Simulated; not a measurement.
# Sb2Al2K4, HSE06: a self-consistent calculation at fixed positions

Program: an electronic-structure code (development build), plane waves with its own PAW datasets. The cell is a known structure type with other elements put in, at an estimated volume. It was generated, and needn't be a real material.

## Input

Lengths are in Å, energies in eV and positions fractional. Keys for the starting density, mixing and convergence are left out.

```yaml
crystal:
  lattice:
    - [5.082335, 3.984865, 0.0]
    - [5.082335, -3.984865, 0.0]
    - [0.0, 0.0, -6.177733]
  atoms:
    - { symbol: Sb, position: [0.24794, 0.75206, 0.75] }
    - { symbol: Sb, position: [0.75206, 0.24794, 0.25] }
    - { symbol: Al, position: [0.5, 0.5, 0.0] }
    - { symbol: Al, position: [0.5, 0.5, 0.5] }
    - { symbol: K, position: [0.69043, 0.96835, 0.75] }
    - { symbol: K, position: [0.30957, 0.03165, 0.25] }
    - { symbol: K, position: [0.96835, 0.69043, 0.25] }
    - { symbol: K, position: [0.03165, 0.30957, 0.75] }
kpoints:
  mp_grid: { grid: [2, 2, 2], shift: [0, 0, 0] }
magnetization:
  spin_polarized: false
scf:
  occupations: { method: fermi_dirac }
hamiltonian:
  pseudopotentials: { kind: paw }
  xc: hse06
basis:
  ecutwfc: 420
```

## Result

The hybrid ran on the mesh above. Its free energy and density were then corrected to a 3×3×3 mesh, by adding the change that a PBE run showed between the two meshes.

- Free energy: -20207.7694 eV per cell, -2525.9712 eV per atom (its zero depends on the PAW datasets)
- Valence electrons: 72
- k-points at the start of the run: 6
- Spin: not polarised

Electrons near each atom are the smooth valence density's integral over a sphere (radii in Å: Sb 1.40, Al 1.40, K 1.40). The spheres may overlap, only waves up to 11 Å⁻¹ are summed, and the values aren't ionic charges.

| Atom | Electrons |
|---|---|
| Sb 1 | 13.29 |
| Sb 2 | 13.29 |
| Al 3 | 2.03 |
| Al 4 | 2.03 |
| K 5 | 7.87 |
| K 6 | 7.87 |
| K 7 | 7.87 |
| K 8 | 7.87 |

Long-wave Fourier components of the smooth valence density, as its integral over the cell times exp(-iG·r), in electrons:

| h k l | d, Å | Re | Im |
|---|---|---|---|
| 0 1 0 | 6.272 | 5.43 | 0.00 |
| 1 0 0 | 6.272 | 5.43 | 0.00 |
| 1 1 0 | 5.082 | 12.8 | 0.00 |
| 0 1 1 | 4.401 | -13.4 | 0.00 |
| 0 1 -1 | 4.401 | 13.4 | 0.00 |
| 1 0 1 | 4.401 | 13.4 | 0.00 |
| 1 0 -1 | 4.401 | -13.4 | 0.00 |
| 1 -1 0 | 3.985 | -23.9 | 0.00 |
| 1 -1 1 | 3.349 | -21.0 | 0.00 |
| 1 -1 -1 | 3.349 | 21.0 | 0.00 |
| 0 2 0 | 3.136 | -15.4 | 0.00 |
| 2 0 0 | 3.136 | -15.4 | 0.00 |
| 1 2 0 | 3.118 | -14.2 | 0.00 |
| 2 1 0 | 3.118 | -14.2 | 0.00 |

This state isn't known to be the ground state.
